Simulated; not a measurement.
# SmO, r2SCAN +U with spin-orbit coupling: a self-consistent calculation at fixed positions

Program: an electronic-structure code (development build), plane waves with its own PAW datasets. The cell is a known structure type with other elements put in, at an estimated volume, with no exact symmetry. It was generated, and needn't be a real material.

## Input

Lengths are in Å, energies in eV and positions fractional. Keys for the starting density, mixing and convergence are left out.

```yaml
crystal:
  lattice:
    - [0.0, 2.57621426, 2.57621426]
    - [2.57621426, 0.0, 2.57621426]
    - [2.57621426, 2.57621426, 0.0]
  atoms:
    - { symbol: Sm, position: [0.001773953, 0.037922382, 0.976550316] }
    - { symbol: O, position: [0.514026427, 0.507956348, 0.47712059] }
kpoints:
  mp_grid: { grid: [6, 6, 6], shift: [0.0, 0.0, 0.0] }
magnetization:
  noncollinear: true
  spin_orbit: true
scf:
  occupations: { method: fermi_dirac }
hamiltonian:
  pseudopotentials: { kind: paw_fr }
  xc: r2scan
  hubbard:
    projectors: all-electron-ortho-atomic
    sites: [{ species: Sm, l: f, u: 4.62, j: 0.65 }]
basis:
  ecutwfc: 500
```

## Result

- Free energy: -8808.5340 eV per cell, -4404.2670 eV per atom (its zero depends on the PAW datasets)
- Energy extrapolated to zero smearing: -8808.5229 eV per cell
- Valence electrons: 22
- k-points at the start of the run: 112
- Spin: spinor wavefunctions, with every site's spin moment under 0.01 μB

Electrons near each atom are the smooth valence density's integral over a sphere (radii in Å: Sm 1.40, O 0.95). The spheres may overlap, only waves up to 11 Å⁻¹ are summed, and the values aren't ionic charges.

| Atom | Electrons |
|---|---|
| Sm 1 | 13.84 |
| O 2 | 5.65 |

Eigenvalues of the Hubbard occupation matrices (spin and orbital together):

- Sm 1 4f: 0.00 0.00 0.00 0.00 0.01 0.01 0.01 0.01 0.96 0.96 0.97 0.97 0.98 0.98

Long-wave Fourier components of the smooth valence density, as its integral over the cell times exp(-iG·r), in electrons:

| h k l | d, Å | Re | Im |
|---|---|---|---|
| 0 0 1 | 2.975 | 4.18 | 0.63 |
| 0 1 0 | 2.975 | 3.98 | -1.84 |
| 1 0 0 | 2.975 | 4.24 | 0.30 |
| 1 1 1 | 2.975 | 4.18 | -0.92 |
| 0 1 1 | 2.576 | 11.6 | -0.30 |
| 1 0 1 | 2.576 | 11.6 | 1.25 |
| 1 1 0 | 2.576 | 11.4 | -2.43 |
| 0 1 -1 | 1.822 | 6.57 | -2.13 |
| 1 0 -1 | 1.822 | 6.82 | -1.28 |
| 1 1 2 | 1.822 | 6.89 | 0.58 |
| 1 2 1 | 1.822 | 6.67 | -1.56 |
| 1 -1 0 | 1.822 | 6.82 | 0.87 |
| 2 1 1 | 1.822 | 6.90 | -0.70 |
| 0 1 2 | 1.554 | 1.14 | -0.29 |

A later search on this cell and these settings reached a state 1948 meV per atom lower, so the state above isn't the ground state. An open f shell has many self-consistent states, and a run often ends in a higher one.
